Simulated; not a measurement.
# ZnAsSe2, r2SCAN +U: a self-consistent calculation at fixed positions

Program: an electronic-structure code (development build), plane waves with its own PAW datasets. The cell is a known structure type with other elements put in, at an estimated volume. It was generated, and needn't be a real material.

## Input

Lengths are in Å, energies in eV and positions fractional. Keys for the starting density, mixing and convergence are left out.

```yaml
crystal:
  lattice:
    - [3.850311, 0.0, 0.0]
    - [-1.925156, 3.334468, 0.0]
    - [-1.925156, 1.111486, 6.679774]
  atoms:
    - { symbol: Zn, position: [0.5, 0.5, 0.5] }
    - { symbol: As, position: [0.0, 0.0, 0.0] }
    - { symbol: Se, position: [0.26, 0.74, 0.78] }
    - { symbol: Se, position: [0.74, 0.26, 0.22] }
kpoints:
  mp_grid: { grid: [6, 6, 3], shift: [0.5, 0.5, 0.0] }
magnetization:
  spin_polarized: false
scf:
  occupations: { method: fermi_dirac }
  lower_state_search: "off"
hamiltonian:
  pseudopotentials: { kind: paw }
  xc: r2scan
  hubbard:
    projectors: all-electron-ortho-atomic
    sites: [{ species: Zn, l: d, u_eff: 5.11 }]
basis:
  ecutwfc: 500
```

## Result

- Free energy: -19146.5476 eV per cell, -4786.6369 eV per atom (its zero depends on the PAW datasets)
- Energy extrapolated to zero smearing: -19146.5170 eV per cell
- Valence electrons: 59
- k-points at the start of the run: 33
- Spin: not polarised

Electrons near each atom are the smooth valence density's integral over a sphere (radii in Å: Zn 1.40, As 1.40, Se 1.40). The spheres may overlap, only waves up to 11 Å⁻¹ are summed, and the values aren't ionic charges.

| Atom | Electrons |
|---|---|
| Zn 1 | 10.88 |
| As 2 | 13.86 |
| Se 3 | 15.03 |
| Se 4 | 15.03 |

Eigenvalues of the Hubbard occupation matrices (for one spin):

- Zn 1 3d: 1.00 1.00 1.00 1.00 1.00

Long-wave Fourier components of the smooth valence density, as its integral over the cell times exp(-iG·r), in electrons:

| h k l | d, Å | Re | Im |
|---|---|---|---|
| 0 0 1 | 6.680 | 8.06 | 0.00 |
| 0 0 2 | 3.340 | -2.10 | 0.00 |
| 0 1 0 | 3.289 | 0.28 | 0.00 |
| 1 -1 -1 | 3.289 | 0.28 | 0.00 |
| 1 0 0 | 3.289 | 0.28 | 0.00 |
| 0 1 1 | 3.164 | -3.35 | 0.00 |
| 1 0 -1 | 3.164 | -3.35 | 0.00 |
| 1 -1 0 | 3.164 | -3.36 | 0.00 |
| 0 1 -1 | 2.776 | 37.5 | 0.00 |
| 1 0 1 | 2.776 | 37.5 | 0.00 |
| 1 -1 -2 | 2.776 | 37.5 | 0.00 |
| 0 1 2 | 2.563 | -4.76 | 0.00 |
| 1 0 -2 | 2.563 | -4.76 | 0.00 |
| 1 -1 1 | 2.563 | -4.76 | 0.00 |

This state isn't known to be the ground state.
